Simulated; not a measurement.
# LiBa2VO6, a composed functional: a self-consistent calculation at fixed positions

Program: an electronic-structure code (development build), plane waves with its own PAW datasets. The cell is a known structure type with other elements put in, at an estimated volume. It was generated, and needn't be a real material.

## Input

Lengths are in Å, energies in eV and positions fractional. Keys for the starting density, mixing and convergence are left out.

```yaml
crystal:
  lattice:
    - [0.0, 4.042369, 4.042369]
    - [4.042369, 0.0, 4.042369]
    - [4.042369, 4.042369, 0.0]
  atoms:
    - { symbol: Li, position: [0.5, 0.5, 0.5] }
    - { symbol: Ba, position: [0.25, 0.25, 0.25] }
    - { symbol: Ba, position: [0.75, 0.75, 0.75] }
    - { symbol: V, position: [0.0, 0.0, 0.0] }
    - { symbol: O, position: [0.767, 0.233, 0.233] }
    - { symbol: O, position: [0.233, 0.767, 0.233] }
    - { symbol: O, position: [0.233, 0.767, 0.767] }
    - { symbol: O, position: [0.767, 0.233, 0.767] }
    - { symbol: O, position: [0.233, 0.233, 0.767] }
    - { symbol: O, position: [0.767, 0.767, 0.233] }
kpoints:
  mp_grid: { grid: [4, 4, 4], shift: [0.0, 0.0, 0.0] }
magnetization:
  spin_polarized: false
scf:
  occupations: { method: fermi_dirac }
  lower_state_search: "off"
hamiltonian:
  pseudopotentials: { kind: paw }
  xc: { exchange: { b88: 0.38, rpbe: 0.62 }, correlation: lyp }
basis:
  ecutwfc: 420
```

## Result

- Free energy: -18468.6191 eV per cell, -1846.8619 eV per atom (its zero depends on the PAW datasets)
- Energy extrapolated to zero smearing: -18468.4539 eV per cell
- Valence electrons: 72
- k-points at the start of the run: 8
- Spin: not polarised

Electrons near each atom are the smooth valence density's integral over a sphere (radii in Å: Li 1.40, Ba 1.40, V 1.40, O 0.95). The spheres may overlap, only waves up to 11 Å⁻¹ are summed, and the values aren't ionic charges.

| Atom | Electrons |
|---|---|
| Li 1 | 3.10 |
| Ba 2 | 7.40 |
| Ba 3 | 7.40 |
| V 4 | 13.85 |
| O 5 | 5.61 |
| O 6 | 5.61 |
| O 7 | 5.61 |
| O 8 | 5.61 |
| O 9 | 5.61 |
| O 10 | 5.61 |

Long-wave Fourier components of the smooth valence density, as its integral over the cell times exp(-iG·r), in electrons:

| h k l | d, Å | Re | Im |
|---|---|---|---|
| 0 0 1 | 4.668 | 11.4 | 0.00 |
| 0 1 0 | 4.668 | 11.4 | 0.00 |
| 1 0 0 | 4.668 | 11.4 | 0.00 |
| 1 1 1 | 4.668 | 11.4 | 0.00 |
| 0 1 1 | 4.042 | 11.9 | 0.00 |
| 1 0 1 | 4.042 | 11.9 | 0.00 |
| 1 1 0 | 4.042 | 11.9 | 0.00 |
| 0 1 -1 | 2.858 | 7.66 | 0.00 |
| 1 0 -1 | 2.858 | 7.66 | 0.00 |
| 1 1 2 | 2.858 | 7.66 | 0.00 |
| 1 2 1 | 2.858 | 7.66 | 0.00 |
| 1 -1 0 | 2.858 | 7.66 | 0.00 |
| 2 1 1 | 2.858 | 7.66 | 0.00 |
| 1 1 -1 | 2.438 | 4.44 | 0.00 |

This state isn't known to be the ground state.
